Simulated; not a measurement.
# O10Sr2CsTa3, r2SCAN: a self-consistent calculation at fixed positions

Program: an electronic-structure code (development build), plane waves with its own PAW datasets. The cell is strained, with displaced atoms. It was generated, and needn't be a real material.

## Input

Lengths are in Å, energies in eV and positions fractional. Keys for the starting density, mixing and convergence are left out.

```yaml
crystal:
  lattice:
    - [3.74237984, 0.00196883, -0.02391782]
    - [0.00196883, 3.95296561, -0.0090236]
    - [-0.09530262, -0.0359553, 15.39731925]
  atoms:
    - { symbol: O, position: [0.02356778, 0.50647218, 0.2594329] }
    - { symbol: O, position: [0.48092765, 0.99148923, 0.25321419] }
    - { symbol: O, position: [0.98529554, 0.50578177, 0.74963896] }
    - { symbol: O, position: [0.50581839, 0.98568633, 0.7445852] }
    - { symbol: Sr, position: [0.49738544, 0.44026026, 0.15253205] }
    - { symbol: Sr, position: [0.50390388, 0.49373375, 0.85751264] }
    - { symbol: O, position: [0.96341777, 0.00423818, 0.39262496] }
    - { symbol: O, position: [0.9944042, 0.0170875, 0.59964475] }
    - { symbol: Cs, position: [0.50760502, 0.48486133, 0.49666476] }
    - { symbol: Ta, position: [0.01555055, 0.99382646, 0.2793942] }
    - { symbol: Ta, position: [0.99667794, 0.97762397, 0.71992237] }
    - { symbol: O, position: [0.9807644, 0.97775707, 0.13197918] }
    - { symbol: O, position: [0.02794187, 0.01315449, 0.86212074] }
    - { symbol: O, position: [0.99268147, 0.53799668, 0.98661664] }
    - { symbol: O, position: [0.51049059, 0.01167053, 0.99823681] }
    - { symbol: Ta, position: [0.00104966, 0.98628673, 0.00959027] }
kpoints:
  mp_grid: { grid: [5, 5, 2], shift: [0.0, 0.5, 0.5] }
magnetization:
  spin_polarized: false
scf:
  occupations: { method: fermi_dirac }
  lower_state_search: "off"
hamiltonian:
  pseudopotentials: { kind: paw }
  xc: r2scan
basis:
  ecutwfc: 500
```

## Result

- Free energy: -48336.9093 eV per cell, -3021.0568 eV per atom (its zero depends on the PAW datasets)
- Energy extrapolated to zero smearing: -48336.9077 eV per cell
- Valence electrons: 128
- k-points at the start of the run: 25
- Spin: not polarised

Electrons near each atom are the smooth valence density's integral over a sphere (radii in Å: O 0.95, Sr 1.40, Cs 1.40, Ta 1.40). The spheres may overlap, only waves up to 11 Å⁻¹ are summed, and the values aren't ionic charges.

| Atom | Electrons |
|---|---|
| O 1 | 5.86 |
| O 2 | 5.98 |
| O 3 | 5.85 |
| O 4 | 5.93 |
| Sr 5 | 8.16 |
| Sr 6 | 8.11 |
| O 7 | 5.77 |
| O 8 | 5.70 |
| Cs 9 | 6.70 |
| Ta 10 | 12.54 |
| Ta 11 | 12.12 |
| O 12 | 5.84 |
| O 13 | 5.72 |
| O 14 | 5.86 |
| O 15 | 5.95 |
| Ta 16 | 12.40 |

Long-wave Fourier components of the smooth valence density, as the integral over the cell of the density times exp(-iG·r), in electrons:

| h k l | d, Å | Re | Im |
|---|---|---|---|
| 0 0 1 | 15.396 | 20.3 | -0.67 |
| 0 0 2 | 7.698 | -17.3 | 0.96 |
| 0 0 3 | 5.132 | 8.06 | 0.65 |
| 0 1 0 | 3.953 | 29.3 | 0.89 |
| 0 0 4 | 3.849 | 25.6 | -0.78 |
| 0 1 -1 | 3.833 | 2.91 | 2.06 |
| 0 1 1 | 3.825 | -0.19 | 0.01 |
| 1 0 0 | 3.742 | 28.0 | 0.51 |
| 1 0 -1 | 3.647 | 2.19 | -0.92 |
| 1 0 1 | 3.626 | -0.60 | -0.47 |
| 0 1 -2 | 3.523 | -5.03 | 2.24 |
| 0 1 2 | 3.510 | -6.58 | -3.68 |
| 1 0 -2 | 3.382 | -6.35 | 2.24 |
| 1 0 2 | 3.349 | -4.91 | 2.28 |

This state isn't known to be the ground state.
